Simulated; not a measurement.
# Eu6P8, PBE: a self-consistent calculation at fixed positions

Program: an electronic-structure code (development build), plane waves with its own PAW datasets. The cell is strained, with displaced atoms. It was generated, and needn't be a real material.

## Input

Lengths are in Å, energies in eV and positions fractional. Keys for the starting density, mixing and convergence are left out.

```yaml
crystal:
  lattice:
    - [-7.088146, -0.000564, 2.903663]
    - [0.005087, -0.013855, 5.819782]
    - [-0.005194, 8.575365, 2.889265]
  atoms:
    - { symbol: Eu, position: [0.506617, 0.131732, 0.165721] }
    - { symbol: Eu, position: [0.499821, 0.811598, 0.869908] }
    - { symbol: Eu, position: [0.027477, 0.902115, 0.682118] }
    - { symbol: Eu, position: [0.961023, 0.604493, 0.344035] }
    - { symbol: P, position: [0.841763, 0.842813, 0.027103] }
    - { symbol: P, position: [0.131732, 0.685321, 0.012478] }
    - { symbol: P, position: [0.650652, 0.90681, 0.509393] }
    - { symbol: P, position: [0.326646, 0.117526, 0.48118] }
    - { symbol: P, position: [0.360619, 0.403081, 0.867448] }
    - { symbol: P, position: [0.670142, 0.605203, 0.133268] }
    - { symbol: P, position: [0.181886, 0.954846, 0.34189] }
    - { symbol: P, position: [0.81326, 0.52385, 0.685648] }
    - { symbol: Eu, position: [0.999759, 0.223309, 0.003299] }
    - { symbol: Eu, position: [0.507972, 0.497862, 0.530202] }
kpoints:
  mp_grid: { grid: [3, 4, 2], shift: [0.5, 0.5, 0.0] }
magnetization:
  spin_polarized: false
scf:
  occupations: { method: fermi_dirac }
  lower_state_search: "off"
hamiltonian:
  pseudopotentials: { kind: paw }
  xc: pbe
basis:
  ecutwfc: 420
```

## Result

- Free energy: -58617.8523 eV per cell, -4186.9895 eV per atom (its zero depends on the PAW datasets)
- Energy extrapolated to zero smearing: -58615.3420 eV per cell
- Valence electrons: 142
- k-points at the start of the run: 12
- Spin: not polarised

Electrons near each atom are the smooth valence density's integral over a sphere (radii in Å: Eu 1.40, P 1.39). The spheres may overlap, only waves up to 11 Å⁻¹ are summed, and the values aren't ionic charges.

| Atom | Electrons |
|---|---|
| Eu 1 | 14.78 |
| Eu 2 | 14.81 |
| Eu 3 | 14.70 |
| Eu 4 | 14.75 |
| P 5 | 5.01 |
| P 6 | 4.80 |
| P 7 | 4.64 |
| P 8 | 4.53 |
| P 9 | 4.46 |
| P 10 | 4.71 |
| P 11 | 4.40 |
| P 12 | 4.52 |
| Eu 13 | 14.75 |
| Eu 14 | 14.72 |

Long-wave Fourier components of the smooth valence density, as its integral over the cell times exp(-iG·r), in electrons:

| h k l | d, Å | Re | Im |
|---|---|---|---|
| 0 0 1 | 8.582 | 5.48 | 0.76 |
| 1 0 0 | 7.091 | -1.30 | 3.05 |
| 1 0 1 | 5.471 | 5.49 | -0.58 |
| 1 0 -1 | 5.462 | -1.72 | 0.84 |
| 0 1 0 | 5.148 | 3.58 | 12.7 |
| 1 1 0 | 5.140 | -4.61 | -4.05 |
| 0 1 1 | 5.133 | 1.36 | -6.09 |
| 1 1 1 | 5.129 | 1.90 | 12.6 |
| 0 0 2 | 4.291 | 12.0 | -1.92 |
| 0 1 -1 | 3.932 | 27.2 | -15.8 |
| 1 1 -1 | 3.927 | -21.7 | -33.7 |
| 1 1 2 | 3.912 | 22.9 | -30.1 |
| 0 1 2 | 3.912 | -25.7 | -21.4 |
| 1 0 2 | 3.674 | 0.84 | 2.87 |

This state isn't known to be the ground state.
